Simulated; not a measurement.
# LaBi2O4I, r2SCAN: a self-consistent calculation at fixed positions

Program: an electronic-structure code (development build), plane waves with its own PAW datasets. The cell is a known structure type with other elements put in, at an estimated volume, with no exact symmetry. It was generated, and needn't be a real material.

## Input

Lengths are in Å, energies in eV and positions fractional. Keys for the starting density, mixing and convergence are left out.

```yaml
crystal:
  lattice:
    - [4.1236939, -0.02277627, 0.10299947]
    - [-0.02277627, 4.09369488, -0.16044133]
    - [0.2485789, -0.38720774, 9.80481358]
  atoms:
    - { symbol: La, position: [0.923494, 0.982165, 0.037789] }
    - { symbol: Bi, position: [0.564475, 0.477782, 0.73149] }
    - { symbol: Bi, position: [0.508076, 0.474065, 0.268948] }
    - { symbol: O, position: [0.521902, 0.053784, 0.827776] }
    - { symbol: O, position: [0.057088, 0.504813, 0.831159] }
    - { symbol: O, position: [0.418631, 0.984442, 0.182776] }
    - { symbol: O, position: [0.018373, 0.481666, 0.155545] }
    - { symbol: I, position: [0.022173, 0.001615, 0.534976] }
kpoints:
  mp_grid: { grid: [5, 5, 2], shift: [0.0, 0.5, 0.0] }
magnetization:
  spin_polarized: false
scf:
  occupations: { method: fermi_dirac }
  lower_state_search: "off"
hamiltonian:
  pseudopotentials: { kind: paw }
  xc: r2scan
basis:
  ecutwfc: 500
```

## Result

- Free energy: -40892.3893 eV per cell, -5111.5487 eV per atom (its zero depends on the PAW datasets)
- Energy extrapolated to zero smearing: -40892.3804 eV per cell
- Valence electrons: 82
- k-points at the start of the run: 26
- Spin: not polarised

Electrons near each atom are the smooth valence density's integral over a sphere (radii in Å: La 1.40, Bi 1.40, O 0.95, I 1.40). The spheres may overlap, only waves up to 11 Å⁻¹ are summed, and the values aren't ionic charges.

| Atom | Electrons |
|---|---|
| La 1 | 8.15 |
| Bi 2 | 12.76 |
| Bi 3 | 12.63 |
| O 4 | 5.66 |
| O 5 | 5.61 |
| O 6 | 5.71 |
| O 7 | 5.70 |
| I 8 | 15.11 |

Long-wave Fourier components of the smooth valence density, as the integral over the cell of the density times exp(-iG·r), in electrons:

| h k l | d, Å | Re | Im |
|---|---|---|---|
| 0 0 1 | 9.773 | 1.83 | 1.51 |
| 0 0 2 | 4.886 | -14.8 | -8.81 |
| 1 0 0 | 4.120 | -1.04 | 1.24 |
| 0 1 0 | 4.084 | -1.55 | -4.14 |
| 0 1 -1 | 3.878 | -6.35 | -0.41 |
| 1 0 1 | 3.865 | -7.75 | 3.48 |
| 1 0 -1 | 3.730 | 0.50 | -0.06 |
| 0 1 1 | 3.668 | -3.77 | 0.73 |
| 0 1 -2 | 3.262 | 27.4 | 9.59 |
| 0 0 3 | 3.258 | -18.1 | 3.34 |
| 1 0 2 | 3.230 | 29.9 | -8.76 |
| 1 0 -2 | 3.075 | 29.1 | 6.63 |
| 0 1 2 | 3.020 | 27.8 | -2.44 |
| 1 -1 0 | 2.912 | 10.2 | -5.65 |

This state isn't known to be the ground state.
